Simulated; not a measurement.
# Ni4Te8, r2SCAN: a self-consistent calculation at fixed positions

Program: an electronic-structure code (development build), plane waves with its own PAW datasets. The cell is a known structure type with other elements put in, then strained and with its atoms displaced. It was generated, and needn't be a real material.

## Input

Lengths are in Å, energies in eV and positions fractional. Keys for the starting density, mixing and convergence are left out.

```yaml
crystal:
  lattice:
    - [6.116579, -0.036556, 0.053511]
    - [-0.036556, 5.983151, 0.049468]
    - [0.053511, 0.049468, 6.091713]
  atoms:
    - { symbol: Ni, position: [0.974504, 0.996182, 0.008044] }
    - { symbol: Ni, position: [0.457294, 0.008983, 0.493983] }
    - { symbol: Ni, position: [0.487172, 0.523726, 0.990521] }
    - { symbol: Ni, position: [0.966611, 0.477749, 0.509182] }
    - { symbol: Te, position: [0.383996, 0.39804, 0.388563] }
    - { symbol: Te, position: [0.119822, 0.614715, 0.888746] }
    - { symbol: Te, position: [0.884418, 0.133479, 0.608264] }
    - { symbol: Te, position: [0.587068, 0.90425, 0.11149] }
    - { symbol: Te, position: [0.644402, 0.609492, 0.60034] }
    - { symbol: Te, position: [0.9144, 0.409104, 0.119628] }
    - { symbol: Te, position: [0.122594, 0.877962, 0.404654] }
    - { symbol: Te, position: [0.392772, 0.109147, 0.877258] }
kpoints:
  mp_grid: { grid: [3, 3, 3], shift: [0.0, 0.0, 0.0] }
magnetization:
  spin_polarized: false
scf:
  occupations: { method: gaussian, width: 0.0233 }
  lower_state_search: "off"
hamiltonian:
  pseudopotentials: { kind: paw }
  xc: r2scan
basis:
  ecutwfc: 500
```

## Result

- Free energy: -79331.1579 eV per cell, -6610.9298 eV per atom (its zero depends on the PAW datasets)
- Energy extrapolated to zero smearing: -79331.1567 eV per cell
- Valence electrons: 200
- k-points at the start of the run: 14
- Spin: not polarised

Electrons near each atom are the smooth valence density's integral over a sphere (radii in Å: Ni 1.38, Te 1.40). The spheres may overlap, only waves up to 11 Å⁻¹ are summed, and the values aren't ionic charges.

| Atom | Electrons |
|---|---|
| Ni 1 | 17.82 |
| Ni 2 | 18.21 |
| Ni 3 | 17.96 |
| Ni 4 | 18.59 |
| Te 5 | 14.48 |
| Te 6 | 14.70 |
| Te 7 | 14.56 |
| Te 8 | 14.68 |
| Te 9 | 14.59 |
| Te 10 | 14.67 |
| Te 11 | 14.51 |
| Te 12 | 14.63 |

Long-wave Fourier components of the smooth valence density, as its integral over the cell times exp(-iG·r), in electrons:

| h k l | d, Å | Re | Im |
|---|---|---|---|
| 1 0 0 | 6.115 | 0.85 | -2.18 |
| 0 0 1 | 6.090 | -2.71 | 0.81 |
| 0 1 0 | 5.982 | -2.14 | 0.14 |
| 1 0 1 | 4.354 | -3.81 | -0.47 |
| 0 1 1 | 4.303 | 2.74 | 5.13 |
| 1 -1 0 | 4.303 | -6.97 | -1.94 |
| 1 0 -1 | 4.278 | -0.08 | -1.66 |
| 1 1 0 | 4.250 | -3.44 | -7.78 |
| 0 1 -1 | 4.233 | 0.12 | 7.24 |
| 1 1 1 | 3.526 | 19.0 | 13.2 |
| 1 -1 1 | 3.515 | 22.2 | 13.8 |
| 1 -1 -1 | 3.513 | 17.1 | 12.6 |
| 1 1 -1 | 3.447 | 18.5 | 11.0 |
| 2 0 0 | 3.058 | 63.0 | 19.2 |

This state isn't known to be the ground state.
